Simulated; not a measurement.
# OK, PBE: a self-consistent calculation at fixed positions

Program: an electronic-structure code (development build), plane waves with its own PAW datasets. The system is an isolated atom, molecule or cluster in a periodic box.

## Input

Lengths are in Å, energies in eV and positions fractional. Keys for the starting density, mixing and convergence are left out.

```yaml
crystal:
  lattice:
    - [9.559947, 0.0, 0.0]
    - [0.0, 11.62768, 0.0]
    - [0.0, 0.0, 10.727417]
  atoms:
    - { symbol: O, position: [0.926557, 0.026397, 0.61418] }
    - { symbol: K, position: [0.759683, 0.219258, 0.789837] }
kpoints:
  mp_grid: { grid: [1, 1, 1], shift: [0.0, 0.0, 0.0] }
magnetization:
  spin_polarized: false
scf:
  occupations: { method: fermi_dirac }
  lower_state_search: "off"
hamiltonian:
  pseudopotentials: { kind: paw }
  xc: pbe
basis:
  ecutwfc: 420
```

## Result

- Free energy: -2100.6014 eV per cell, -1050.3007 eV per atom (its zero depends on the PAW datasets)
- Energy extrapolated to zero smearing: -2100.4712 eV per cell
- Valence electrons: 15
- k-points at the start of the run: 1
- Spin: not polarised

Electrons near each atom are the smooth valence density's integral over a sphere (radii in Å: O 0.95, K 1.40). The spheres may overlap, only waves up to 11 Å⁻¹ are summed, and the values aren't ionic charges.

| Atom | Electrons |
|---|---|
| O 1 | 5.24 |
| K 2 | 7.75 |

Long-wave Fourier components of the smooth valence density, as its integral over the cell times exp(-iG·r), in electrons:

| h k l | d, Å | Re | Im |
|---|---|---|---|
| 0 1 0 | 11.628 | 7.99 | -8.88 |
| 0 0 1 | 10.727 | -2.96 | 11.9 |
| 1 0 0 | 9.560 | 6.26 | 10.7 |
| 0 1 1 | 7.885 | 3.62 | 4.50 |
| 0 1 -1 | 7.885 | -12.3 | -6.57 |
| 1 1 0 | 7.385 | 13.4 | 2.80 |
| 1 -1 0 | 7.385 | -2.24 | 5.61 |
| 1 0 1 | 7.137 | -13.1 | 3.87 |
| 1 0 -1 | 7.137 | 5.01 | -4.36 |
| 1 1 1 | 6.083 | -4.62 | 9.68 |
| 1 1 -1 | 6.083 | -0.47 | -11.8 |
| 1 -1 1 | 6.083 | -9.49 | -5.82 |
| 1 -1 -1 | 6.083 | -1.23 | 1.33 |
| 0 2 0 | 5.814 | -1.02 | -4.68 |

This state isn't known to be the ground state.
